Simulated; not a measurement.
# BiCs2Cl6Na, ωPBEh: a self-consistent calculation at fixed positions

Program: an electronic-structure code (development build), plane waves with its own PAW datasets. The cell is a known structure type with other elements put in, at an estimated volume. It was generated, and needn't be a real material.

## Input

Lengths are in Å, energies in eV and positions fractional. Keys for the starting density, mixing and convergence are left out.

```yaml
crystal:
  lattice:
    - [0.0, 5.259957, 5.259957]
    - [5.259957, 0.0, 5.259957]
    - [5.259957, 5.259957, 0.0]
  atoms:
    - { symbol: Bi, position: [0.5, 0.5, 0.5] }
    - { symbol: Cs, position: [0.25, 0.25, 0.25] }
    - { symbol: Cs, position: [0.75, 0.75, 0.75] }
    - { symbol: Cl, position: [0.73859, 0.26141, 0.26141] }
    - { symbol: Cl, position: [0.26141, 0.73859, 0.26141] }
    - { symbol: Cl, position: [0.26141, 0.73859, 0.73859] }
    - { symbol: Cl, position: [0.73859, 0.26141, 0.73859] }
    - { symbol: Cl, position: [0.26141, 0.26141, 0.73859] }
    - { symbol: Cl, position: [0.73859, 0.73859, 0.26141] }
    - { symbol: Na, position: [0.0, 0.0, 0.0] }
kpoints:
  mp_grid: { grid: [2, 2, 2], shift: [0, 0, 0] }
magnetization:
  spin_polarized: false
scf:
  occupations: { method: gaussian, width: 0.1197 }
hamiltonian:
  pseudopotentials: { kind: paw }
  xc: wpbeh
basis:
  ecutwfc: 420
```

## Result

The hybrid ran on the mesh above. Its free energy and density were then corrected to a 3×3×3 mesh, by adding the change that a PBE run showed between the two meshes.

- Free energy: -31718.8129 eV per cell, -3171.8813 eV per atom (its zero depends on the PAW datasets)
- Valence electrons: 84
- k-points at the start of the run: 3
- Spin: not polarised

Electrons near each atom are the smooth valence density's integral over a sphere (radii in Å: Bi 1.40, Cs 1.40, Cl 1.28, Na 1.40). The spheres may overlap, only waves up to 11 Å⁻¹ are summed, and the values aren't ionic charges.

| Atom | Electrons |
|---|---|
| Bi 1 | 12.87 |
| Cs 2 | 6.67 |
| Cs 3 | 6.67 |
| Cl 4 | 6.30 |
| Cl 5 | 6.30 |
| Cl 6 | 6.30 |
| Cl 7 | 6.30 |
| Cl 8 | 6.30 |
| Cl 9 | 6.30 |
| Na 10 | 8.29 |

Long-wave Fourier components of the smooth valence density, as its integral over the cell times exp(-iG·r), in electrons:

| h k l | d, Å | Re | Im |
|---|---|---|---|
| 0 0 1 | 6.074 | -6.79 | 0.00 |
| 0 1 0 | 6.074 | -6.79 | 0.00 |
| 1 0 0 | 6.074 | -6.79 | 0.00 |
| 1 1 1 | 6.074 | -6.79 | 0.00 |
| 0 1 1 | 5.260 | 18.9 | 0.00 |
| 1 0 1 | 5.260 | 18.9 | 0.00 |
| 1 1 0 | 5.260 | 18.9 | 0.00 |
| 0 1 -1 | 3.719 | 16.2 | 0.00 |
| 1 0 -1 | 3.719 | 16.2 | 0.00 |
| 1 1 2 | 3.719 | 16.2 | 0.00 |
| 1 2 1 | 3.719 | 16.2 | 0.00 |
| 1 -1 0 | 3.719 | 16.2 | 0.00 |
| 2 1 1 | 3.719 | 16.2 | 0.00 |
| 0 1 2 | 3.172 | -0.94 | 0.00 |

This state isn't known to be the ground state.
